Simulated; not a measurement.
# Mg2Cu4Ru2S8, PBE: a self-consistent calculation at fixed positions

Program: an electronic-structure code (development build), plane waves with its own PAW datasets. The cell is a known structure type with other elements put in, at an estimated volume. It was generated, and needn't be a real material.

## Input

Lengths are in Å, energies in eV and positions fractional. Keys for the starting density, mixing and convergence are left out.

```yaml
crystal:
  lattice:
    - [7.679297, 0.0, 0.0]
    - [0.0, 6.550225, 0.0]
    - [0.0, 0.0, 6.258657]
  atoms:
    - { symbol: Mg, position: [0.0, 0.6609, 0.4996] }
    - { symbol: Mg, position: [0.5, 0.3391, 0.9996] }
    - { symbol: Cu, position: [0.25186, 0.17587, 0.49469] }
    - { symbol: Cu, position: [0.24814, 0.82413, 0.99469] }
    - { symbol: Cu, position: [0.74814, 0.17587, 0.49469] }
    - { symbol: Cu, position: [0.75186, 0.82413, 0.99469] }
    - { symbol: Ru, position: [0.0, 0.32461, 0.0008] }
    - { symbol: Ru, position: [0.5, 0.67539, 0.5008] }
    - { symbol: S, position: [0.2345, 0.1606, 0.1266] }
    - { symbol: S, position: [0.2655, 0.8394, 0.6266] }
    - { symbol: S, position: [0.7655, 0.1606, 0.1266] }
    - { symbol: S, position: [0.7345, 0.8394, 0.6266] }
    - { symbol: S, position: [0.0, 0.3117, 0.6455] }
    - { symbol: S, position: [0.5, 0.6883, 0.1455] }
    - { symbol: S, position: [0.0, 0.6487, 0.1116] }
    - { symbol: S, position: [0.5, 0.3513, 0.6116] }
kpoints:
  mp_grid: { grid: [3, 3, 3], shift: [0.0, 0.5, 0.0] }
magnetization:
  spin_polarized: false
scf:
  occupations: { method: fermi_dirac, width: 0.0371 }
  lower_state_search: "off"
hamiltonian:
  pseudopotentials: { kind: paw }
  xc: pbe
basis:
  ecutwfc: 420
```

## Result

- Free energy: -49328.9509 eV per cell, -3083.0594 eV per atom (its zero depends on the PAW datasets)
- Energy extrapolated to zero smearing: -49328.9448 eV per cell
- Valence electrons: 176
- k-points at the start of the run: 8
- Spin: not polarised

Electrons near each atom are the smooth valence density's integral over a sphere (radii in Å: Mg 1.40, Cu 1.40, Ru 1.40, S 1.32). The spheres may overlap, only waves up to 11 Å⁻¹ are summed, and the values aren't ionic charges.

| Atom | Electrons |
|---|---|
| Mg 1 | 9.08 |
| Mg 2 | 9.08 |
| Cu 3 | 18.65 |
| Cu 4 | 18.65 |
| Cu 5 | 18.65 |
| Cu 6 | 18.65 |
| Ru 7 | 15.48 |
| Ru 8 | 15.48 |
| S 9 | 5.50 |
| S 10 | 5.50 |
| S 11 | 5.50 |
| S 12 | 5.50 |
| S 13 | 5.53 |
| S 14 | 5.53 |
| S 15 | 5.53 |
| S 16 | 5.53 |

Long-wave Fourier components of the smooth valence density, as its integral over the cell times exp(-iG·r), in electrons:

| h k l | d, Å | Re | Im |
|---|---|---|---|
| 0 1 0 | 6.550 | 10.6 | 0.00 |
| 1 1 0 | 4.984 | 0.00 | -10.8 |
| 1 -1 0 | 4.984 | 0.00 | 10.8 |
| 1 0 1 | 4.851 | 12.4 | -0.08 |
| 1 0 -1 | 4.851 | 12.4 | 0.08 |
| 0 1 1 | 4.525 | -1.67 | 23.3 |
| 0 1 -1 | 4.525 | 1.67 | 23.3 |
| 1 1 1 | 3.899 | -2.95 | 0.13 |
| 1 1 -1 | 3.899 | -2.95 | -0.13 |
| 1 -1 1 | 3.899 | -2.95 | 0.13 |
| 1 -1 -1 | 3.899 | -2.95 | -0.13 |
| 2 0 0 | 3.840 | -25.0 | 0.00 |
| 2 1 0 | 3.312 | -56.9 | 0.00 |
| 2 -1 0 | 3.312 | -56.9 | 0.00 |

This state isn't known to be the ground state.
